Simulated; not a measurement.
# Ga3Mg3La3, PBE: a self-consistent calculation at fixed positions

Program: an electronic-structure code (development build), plane waves with its own PAW datasets. The cell is a slab in vacuum. It was generated, and needn't be a real material.

## Input

Lengths are in Å, energies in eV and positions fractional. Keys for the starting density, mixing and convergence are left out.

```yaml
crystal:
  lattice:
    - [4.672696, 0.0, 0.0]
    - [0.012503, 7.824664, 0.0]
    - [0.0, 0.0, 16.103603]
  atoms:
    - { symbol: Ga, position: [0.530491, 0.234828, 0.069463] }
    - { symbol: Ga, position: [0.475254, 0.239153, 0.353487] }
    - { symbol: Ga, position: [0.971519, 0.744585, 0.217658] }
    - { symbol: Mg, position: [0.485659, 0.006342, 0.218101] }
    - { symbol: Mg, position: [0.528885, 0.644243, 0.108747] }
    - { symbol: Mg, position: [0.445792, 0.628956, 0.314783] }
    - { symbol: La, position: [0.014698, 0.307744, 0.209498] }
    - { symbol: La, position: [0.037323, 0.960582, 0.382339] }
    - { symbol: La, position: [0.019856, 0.968246, 0.033185] }
kpoints:
  mp_grid: { grid: [4, 3, 1], shift: [0.5, 0.5, 0.0] }
magnetization:
  spin_polarized: false
scf:
  occupations: { method: fermi_dirac }
  lower_state_search: "off"
hamiltonian:
  pseudopotentials: { kind: paw }
  xc: pbe
basis:
  ecutwfc: 420
```

## Result

- Free energy: -35869.9193 eV per cell, -3985.5466 eV per atom (its zero depends on the PAW datasets)
- Energy extrapolated to zero smearing: -35869.7696 eV per cell
- Valence electrons: 102
- k-points at the start of the run: 6
- Spin: not polarised

Electrons near each atom are the smooth valence density's integral over a sphere (radii in Å: Ga 1.40, Mg 1.40, La 1.40). The spheres may overlap, only waves up to 11 Å⁻¹ are summed, and the values aren't ionic charges.

| Atom | Electrons |
|---|---|
| Ga 1 | 11.84 |
| Ga 2 | 11.85 |
| Ga 3 | 11.91 |
| Mg 4 | 8.91 |
| Mg 5 | 8.77 |
| Mg 6 | 8.80 |
| La 7 | 8.16 |
| La 8 | 8.18 |
| La 9 | 8.14 |

Long-wave Fourier components of the smooth valence density, as the integral over the cell of the density times exp(-iG·r), in electrons:

| h k l | d, Å | Re | Im |
|---|---|---|---|
| 0 0 1 | 16.104 | 17.3 | -72.6 |
| 0 0 2 | 8.052 | -18.7 | -7.55 |
| 0 1 0 | 7.825 | 13.2 | -3.25 |
| 0 1 1 | 7.038 | 3.04 | -5.29 |
| 0 1 -1 | 7.038 | 0.52 | 4.82 |
| 0 1 2 | 5.612 | 9.83 | -6.52 |
| 0 1 -2 | 5.612 | 1.65 | -13.0 |
| 0 0 3 | 5.368 | 12.0 | -8.69 |
| 1 0 0 | 4.673 | -15.3 | -2.75 |
| 1 0 1 | 4.488 | -5.30 | 16.3 |
| 1 0 -1 | 4.488 | 0.20 | -5.16 |
| 0 1 3 | 4.426 | -8.52 | -12.9 |
| 0 1 -3 | 4.426 | 17.2 | -7.03 |
| 1 0 2 | 4.041 | 5.82 | 2.06 |

This state isn't known to be the ground state.
